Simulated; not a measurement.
# HgEr, a composed functional: a self-consistent calculation at fixed positions

Program: an electronic-structure code (development build), plane waves with its own PAW datasets. The cell matches entry 1524575 of the Crystallography Open Database, at 0.988 times its volume per atom.

## Input

Lengths are in Å, energies in eV and positions fractional. Keys for the starting density, mixing and convergence are left out.

```yaml
crystal:
  lattice:
    - [3.630097, 0.0, 0.0]
    - [0.0, 3.630097, 0.0]
    - [0.0, 0.0, 3.630097]
  atoms:
    - { symbol: Hg, position: [0.5, 0.5, 0.5] }
    - { symbol: Er, position: [0.0, 0.0, 0.0] }
kpoints:
  mp_grid: { grid: [3, 3, 3], shift: [0, 0, 0] }
magnetization:
  spin_polarized: false
scf:
  occupations: { method: fermi_dirac }
hamiltonian:
  pseudopotentials: { kind: paw }
  xc:
    exchange: pbe
    correlation: pbe
    exx: { coeff: 0.488, omega: 0.168 }
basis:
  ecutwfc: 420
```

## Result

The hybrid ran on the mesh above. Its free energy and density were then corrected to a 5×5×5 mesh, by adding the change that a PBE run showed between the two meshes.

- Free energy: -25904.3182 eV per cell, -12952.1591 eV per atom (its zero depends on the PAW datasets)
- Valence electrons: 42
- Spin: not polarised

Electrons near each atom are the smooth valence density's integral over a sphere (radii in Å: Hg 1.40, Er 1.40). The spheres may overlap, only waves up to 11 Å⁻¹ are summed, and the values aren't ionic charges.

| Atom | Electrons |
|---|---|
| Hg 1 | 18.75 |
| Er 2 | 20.15 |

Long-wave Fourier components of the smooth valence density, as its integral over the cell times exp(-iG·r), in electrons:

| h k l | d, Å | Re | Im |
|---|---|---|---|
| 0 0 1 | 3.630 | 1.93 | 0.00 |
| 0 1 0 | 3.630 | 1.94 | 0.00 |
| 1 0 0 | 3.630 | 1.93 | 0.00 |
| 0 1 1 | 2.567 | 23.9 | 0.00 |
| 0 1 -1 | 2.567 | 23.9 | 0.00 |
| 1 0 1 | 2.567 | 24.1 | 0.00 |
| 1 0 -1 | 2.567 | 23.9 | 0.00 |
| 1 1 0 | 2.567 | 23.9 | 0.00 |
| 1 -1 0 | 2.567 | 23.9 | 0.00 |
| 1 1 1 | 2.096 | 2.77 | 0.00 |
| 1 1 -1 | 2.096 | 2.81 | 0.00 |
| 1 -1 1 | 2.096 | 2.77 | 0.00 |
| 1 -1 -1 | 2.096 | 2.81 | 0.00 |
| 0 0 2 | 1.815 | 15.8 | 0.00 |

A later search on this cell and these settings reached a lower state, so the state above isn't the ground state.
